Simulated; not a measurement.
# Gd2Au4, PBE +U: a self-consistent calculation at fixed positions

Program: an electronic-structure code (development build), plane waves with its own PAW datasets. The cell is a known structure type with other elements put in, at an estimated volume. It was generated, and needn't be a real material.

## Input

Lengths are in Å, energies in eV and positions fractional. Keys for the starting density, mixing and convergence are left out.

```yaml
crystal:
  lattice:
    - [1.89627628, 5.68882883, -4.61117327]
    - [3.79255255, 0.0, 0.0]
    - [-1.89627628, 1.89627628, 4.61117327]
  atoms:
    - { symbol: Gd, position: [0.0, 0.0, 0.0], spin: 7.0 }
    - { symbol: Gd, position: [0.5, 0.0, 0.5], spin: -7.0 }
    - { symbol: Au, position: [0.329, 0.342, 0.013] }
    - { symbol: Au, position: [0.829, 0.342, 0.513] }
    - { symbol: Au, position: [0.171, 0.658, 0.487] }
    - { symbol: Au, position: [0.671, 0.658, 0.987] }
kpoints:
  mp_grid: { grid: [3, 5, 4], shift: [0.5, 0.0, 0.0] }
magnetization:
  spin_polarized: true
scf:
  occupations: { method: fermi_dirac, width: 0.0415 }
hamiltonian:
  pseudopotentials: { kind: paw }
  xc: pbe
  hubbard:
    projectors: all-electron-ortho-atomic
    sites: [{ species: Gd, l: f, u_eff: 2.25 }]
basis:
  ecutwfc: 420
```

## Result

- Free energy: -71266.4624 eV per cell, -11877.7437 eV per atom (its zero depends on the PAW datasets)
- Energy extrapolated to zero smearing: -71266.4570 eV per cell
- Valence electrons: 112
- k-points at the start of the run: 31
- Spin: collinear
- Total spin moment of the cell: about 0.0 μB

Electrons near each atom are the smooth valence density's integral over a sphere (radii in Å: Gd 1.40, Au 1.40). The spheres may overlap, only waves up to 11 Å⁻¹ are summed, and the values aren't ionic charges. The spin moments are the program's own, from other spheres that don't overlap.

| Atom | Electrons | Spin moment, μB |
|---|---|---|
| Gd 1 | 15.69 | 7.04 |
| Gd 2 | 15.69 | -7.04 |
| Au 3 | 17.83 | 0.00 |
| Au 4 | 17.83 | 0.00 |
| Au 5 | 17.83 | 0.00 |
| Au 6 | 17.83 | 0.00 |

Long-wave Fourier components of the smooth valence density, as its integral over the cell times exp(-iG·r), in electrons:

| h k l | d, Å | Re | Im |
|---|---|---|---|
| 1 0 -1 | 4.611 | 2.76 | 0.00 |
| 1 0 1 | 3.507 | -5.57 | 0.00 |
| 2 0 0 | 3.507 | -5.57 | 0.00 |
| 0 1 0 | 3.507 | -5.58 | 0.00 |
| 1 1 -1 | 3.507 | -5.57 | 0.00 |
| 1 -1 1 | 2.682 | 60.5 | 0.00 |
| 2 1 0 | 2.682 | 60.5 | 0.00 |
| 0 0 2 | 2.388 | 52.5 | 0.00 |
| 3 0 -1 | 2.388 | 52.5 | 0.00 |
| 1 -1 -1 | 2.388 | 52.5 | 0.00 |
| 2 1 -2 | 2.388 | 52.5 | 0.00 |
| 0 1 -2 | 2.318 | 1.94 | 0.00 |
| 1 1 1 | 2.318 | 1.93 | 0.00 |
| 2 -1 0 | 2.318 | 1.92 | 0.00 |

This state isn't known to be the ground state.
